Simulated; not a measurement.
# SiAl, r2SCAN: a self-consistent calculation at fixed positions

Program: an electronic-structure code (development build), plane waves with its own PAW datasets. The cell is a known structure type with other elements put in, then strained and with its atoms displaced. It was generated, and needn't be a real material.

## Input

Lengths are in Å, energies in eV and positions fractional. Keys for the starting density, mixing and convergence are left out.

```yaml
crystal:
  lattice:
    - [3.140102, -0.019381, -0.014645]
    - [-0.019381, 3.054289, -0.010262]
    - [-0.014645, -0.010262, 3.104783]
  atoms:
    - { symbol: Si, position: [0.91865, 0.041216, 0.999094] }
    - { symbol: Al, position: [0.392373, 0.524668, 0.563917] }
kpoints:
  mp_grid: { grid: [6, 6, 6], shift: [0.5, 0.5, 0.0] }
magnetization:
  spin_polarized: false
scf:
  occupations: { method: methfessel_paxton, width: 0.0915 }
  lower_state_search: "off"
hamiltonian:
  pseudopotentials: { kind: paw }
  xc: r2scan
basis:
  ecutwfc: 500
```

## Result

- Free energy: -1178.6136 eV per cell, -589.3068 eV per atom (its zero depends on the PAW datasets)
- Energy extrapolated to zero smearing: -1178.6136 eV per cell
- Valence electrons: 7
- k-points at the start of the run: 108
- Spin: not polarised

Electrons near each atom are the smooth valence density's integral over a sphere (radii in Å: Si 1.40, Al 1.40). The spheres may overlap, only waves up to 11 Å⁻¹ are summed, and the values aren't ionic charges.

| Atom | Electrons |
|---|---|
| Si 1 | 3.40 |
| Al 2 | 2.29 |

Long-wave Fourier components of the smooth valence density, as its integral over the cell times exp(-iG·r), in electrons:

| h k l | d, Å | Re | Im |
|---|---|---|---|
| 1 0 0 | 3.140 | 0.60 | 0.20 |
| 0 0 1 | 3.105 | 0.64 | 0.27 |
| 0 1 0 | 3.054 | 0.56 | -0.22 |
| 1 0 -1 | 2.218 | 0.12 | 0.02 |
| 1 -1 0 | 2.203 | 0.07 | 0.07 |
| 1 0 1 | 2.197 | 0.06 | 0.06 |
| 0 1 -1 | 2.185 | 0.05 | -0.06 |
| 1 1 0 | 2.176 | 0.04 | -0.02 |
| 0 1 1 | 2.170 | 0.05 | 0.02 |
| 1 -1 -1 | 1.798 | -0.03 | 0.07 |
| 1 -1 1 | 1.795 | 0.06 | -0.02 |
| 1 1 -1 | 1.791 | -0.02 | 0.10 |
| 1 1 1 | 1.772 | 0.03 | -0.02 |
| 2 0 0 | 1.570 | -0.13 | -0.31 |

This state isn't known to be the ground state.
